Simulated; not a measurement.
# TlZn4P3, a composed functional: a self-consistent calculation at fixed positions

Program: an electronic-structure code (development build), plane waves with its own PAW datasets. The cell is a known structure type with other elements put in, then strained and with its atoms displaced. It was generated, and needn't be a real material.

## Input

Lengths are in Å, energies in eV and positions fractional. Keys for the starting density, mixing and convergence are left out.

```yaml
crystal:
  lattice:
    - [3.818714, 0.077821, -0.005599]
    - [0.077821, 3.890626, -0.075167]
    - [-0.013889, -0.186449, 9.581502]
  atoms:
    - { symbol: Tl, position: [0.005649, 0.979543, 0.510253] }
    - { symbol: Zn, position: [0.955636, 0.478218, 0.166749] }
    - { symbol: Zn, position: [0.501103, 0.071859, 0.156395] }
    - { symbol: Zn, position: [0.945056, 0.421099, 0.86766] }
    - { symbol: Zn, position: [0.378462, 0.992044, 0.822481] }
    - { symbol: P, position: [0.502421, 0.502738, 0.290623] }
    - { symbol: P, position: [0.47328, 0.534334, 0.725076] }
    - { symbol: P, position: [0.979725, 0.973485, 0.972651] }
kpoints:
  mp_grid: { grid: [5, 5, 2], shift: [0.5, 0.0, 0.5] }
magnetization:
  spin_polarized: false
scf:
  occupations: { method: fermi_dirac }
  lower_state_search: "off"
hamiltonian:
  pseudopotentials: { kind: paw }
  xc: { exchange: { slater: 0.62, rpw86: 0.38 }, correlation: pbesol }
basis:
  ecutwfc: 420
```

## Result

- Free energy: -26531.1887 eV per cell, -3316.3986 eV per atom (its zero depends on the PAW datasets)
- Energy extrapolated to zero smearing: -26531.1727 eV per cell
- Valence electrons: 76
- k-points at the start of the run: 25
- Spin: not polarised

Electrons near each atom are the smooth valence density's integral over a sphere (radii in Å: Tl 1.40, Zn 1.40, P 1.39). The spheres may overlap, only waves up to 11 Å⁻¹ are summed, and the values aren't ionic charges.

| Atom | Electrons |
|---|---|
| Tl 1 | 11.14 |
| Zn 2 | 11.74 |
| Zn 3 | 11.72 |
| Zn 4 | 12.06 |
| Zn 5 | 12.20 |
| P 6 | 4.92 |
| P 7 | 4.91 |
| P 8 | 5.17 |

Long-wave Fourier components of the smooth valence density, as its integral over the cell times exp(-iG·r), in electrons:

| h k l | d, Å | Re | Im |
|---|---|---|---|
| 0 0 1 | 9.576 | 15.4 | 0.96 |
| 0 0 2 | 4.788 | -9.52 | 0.46 |
| 0 1 0 | 3.886 | 6.00 | -7.31 |
| 1 0 0 | 3.816 | 7.46 | -1.04 |
| 0 1 -1 | 3.650 | -3.72 | -10.6 |
| 0 1 1 | 3.553 | -8.19 | -2.13 |
| 1 0 -1 | 3.547 | -8.50 | -0.13 |
| 1 0 1 | 3.543 | 3.60 | 2.57 |
| 0 0 3 | 3.192 | -35.8 | 3.95 |
| 0 1 -2 | 3.076 | 9.61 | 3.97 |
| 1 0 -2 | 2.987 | 10.3 | -0.94 |
| 1 0 2 | 2.982 | 17.5 | 5.61 |
| 0 1 2 | 2.962 | 7.70 | 1.76 |
| 1 1 0 | 2.779 | -14.6 | -10.7 |

This state isn't known to be the ground state.
